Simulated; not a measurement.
# F6KCrCs2, PBEsol: a self-consistent calculation at fixed positions

Program: an electronic-structure code (development build), plane waves with its own PAW datasets. The cell is a known structure type with other elements put in, at an estimated volume. It was generated, and needn't be a real material.

## Input

Lengths are in Å, energies in eV and positions fractional. Keys for the starting density, mixing and convergence are left out.

```yaml
crystal:
  lattice:
    - [0.0, 4.55257083, 4.55257083]
    - [4.55257083, 0.0, 4.55257083]
    - [4.55257083, 4.55257083, 0.0]
  atoms:
    - { symbol: F, position: [0.77, 0.23, 0.23] }
    - { symbol: F, position: [0.23, 0.77, 0.23] }
    - { symbol: F, position: [0.23, 0.77, 0.77] }
    - { symbol: F, position: [0.77, 0.23, 0.77] }
    - { symbol: F, position: [0.23, 0.23, 0.77] }
    - { symbol: F, position: [0.77, 0.77, 0.23] }
    - { symbol: K, position: [0.5, 0.5, 0.5] }
    - { symbol: Cr, position: [0.0, 0.0, 0.0], spin: 3.0 }
    - { symbol: Cs, position: [0.25, 0.25, 0.25] }
    - { symbol: Cs, position: [0.75, 0.75, 0.75] }
kpoints:
  mp_grid: { grid: [4, 4, 4], shift: [0.0, 0.0, 0.0] }
magnetization:
  spin_polarized: true
scf:
  occupations: { method: fermi_dirac }
hamiltonian:
  pseudopotentials: { kind: paw }
  xc: pbesol
basis:
  ecutwfc: 420
```

## Result

- Free energy: -20849.7916 eV per cell, -2084.9792 eV per atom (its zero depends on the PAW datasets)
- Energy extrapolated to zero smearing: -20849.7914 eV per cell
- Valence electrons: 83
- k-points at the start of the run: 8
- Spin: collinear
- Total spin moment of the cell: about 3.0 μB

Electrons near each atom are the smooth valence density's integral over a sphere (radii in Å: F 0.96, K 1.40, Cr 1.40, Cs 1.40). The spheres may overlap, only waves up to 11 Å⁻¹ are summed, and the values aren't ionic charges. The spin moments are the program's own, from other spheres that don't overlap.

| Atom | Electrons | Spin moment, μB |
|---|---|---|
| F 1 | 6.65 | 0.00 |
| F 2 | 6.65 | 0.00 |
| F 3 | 6.65 | 0.00 |
| F 4 | 6.65 | 0.00 |
| F 5 | 6.65 | 0.00 |
| F 6 | 6.65 | 0.00 |
| K 7 | 7.96 | 0.00 |
| Cr 8 | 13.07 | 2.56 |
| Cs 9 | 6.69 | 0.00 |
| Cs 10 | 6.69 | 0.00 |

Long-wave Fourier components of the smooth valence density, as its integral over the cell times exp(-iG·r), in electrons:

| h k l | d, Å | Re | Im |
|---|---|---|---|
| 0 0 1 | 5.257 | 9.52 | 0.00 |
| 0 1 0 | 5.257 | 9.52 | 0.00 |
| 1 0 0 | 5.257 | 9.52 | 0.00 |
| 1 1 1 | 5.257 | 9.52 | 0.00 |
| 0 1 1 | 4.553 | 20.4 | 0.00 |
| 1 0 1 | 4.553 | 20.4 | 0.00 |
| 1 1 0 | 4.553 | 20.4 | 0.00 |
| 1 2 1 | 3.219 | 11.1 | 0.00 |
| 2 1 1 | 3.219 | 11.1 | 0.00 |
| 0 1 -1 | 3.219 | 11.1 | 0.00 |
| 1 0 -1 | 3.219 | 11.1 | 0.00 |
| 1 1 2 | 3.219 | 11.1 | 0.00 |
| 1 -1 0 | 3.219 | 11.1 | 0.00 |
| 0 1 2 | 2.745 | 2.77 | 0.00 |

This state isn't known to be the ground state.
